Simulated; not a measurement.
# Al2LuGe2, PBE0 with spin-orbit coupling: a self-consistent calculation at fixed positions

Program: an electronic-structure code (development build), plane waves with its own PAW datasets. The cell is strained, with displaced atoms. It was generated, and needn't be a real material.

## Input

Lengths are in Å, energies in eV and positions fractional. Keys for the starting density, mixing and convergence are left out.

```yaml
crystal:
  lattice:
    - [4.113467, 0.093917, 0.077133]
    - [-1.975399, 3.575808, -0.045854]
    - [0.122652, -0.013381, 6.647283]
  atoms:
    - { symbol: Al, position: [0.265149, 0.702456, 0.619956] }
    - { symbol: Al, position: [0.658128, 0.358973, 0.340473] }
    - { symbol: Lu, position: [0.921698, 0.939931, 0.988405] }
    - { symbol: Ge, position: [0.367865, 0.760234, 0.25516] }
    - { symbol: Ge, position: [0.718778, 0.396732, 0.716799] }
kpoints:
  mp_grid: { grid: [3, 3, 2], shift: [0, 0, 0] }
magnetization:
  noncollinear: true
  spin_orbit: true
scf:
  occupations: { method: fermi_dirac }
hamiltonian:
  pseudopotentials: { kind: paw_fr }
  xc: pbe0
basis:
  ecutwfc: 420
```

## Result

The hybrid ran on the mesh above. Its free energy and density were then corrected to a 5×5×3 mesh, by adding the change that a PBE run showed between the two meshes.

- Free energy: -24397.7010 eV per cell, -4879.5402 eV per atom (its zero depends on the PAW datasets)
- Valence electrons: 59
- k-points at the start of the run: 10
- Spin: spinor wavefunctions, with every site's spin moment under 0.01 μB

Electrons near each atom are the smooth valence density's integral over a sphere (radii in Å: Al 1.40, Lu 1.40, Ge 1.40). The spheres may overlap, only waves up to 11 Å⁻¹ are summed, and the values aren't ionic charges.

| Atom | Electrons |
|---|---|
| Al 1 | 2.45 |
| Al 2 | 2.35 |
| Lu 3 | 22.87 |
| Ge 4 | 13.47 |
| Ge 5 | 13.47 |

Long-wave Fourier components of the smooth valence density, as its integral over the cell times exp(-iG·r), in electrons:

| h k l | d, Å | Re | Im |
|---|---|---|---|
| 0 0 1 | 6.644 | 16.8 | 1.06 |
| 1 0 0 | 3.645 | 6.73 | 11.5 |
| 0 1 0 | 3.620 | 8.81 | 11.4 |
| 1 -1 0 | 3.505 | 4.55 | -1.26 |
| 0 0 2 | 3.322 | -2.12 | -0.96 |
| 1 0 1 | 3.237 | -0.44 | 13.2 |
| 0 1 -1 | 3.186 | 3.68 | 14.5 |
| 0 1 1 | 3.172 | 33.0 | 0.17 |
| 1 0 -1 | 3.155 | 33.1 | 0.41 |
| 1 -1 1 | 3.145 | 33.4 | 8.36 |
| 1 -1 -1 | 3.057 | 4.62 | -0.80 |
| 1 0 2 | 2.493 | 23.2 | 7.78 |
| 0 1 -2 | 2.454 | 22.8 | -3.12 |
| 1 -1 2 | 2.454 | 21.2 | 6.77 |

This state isn't known to be the ground state.
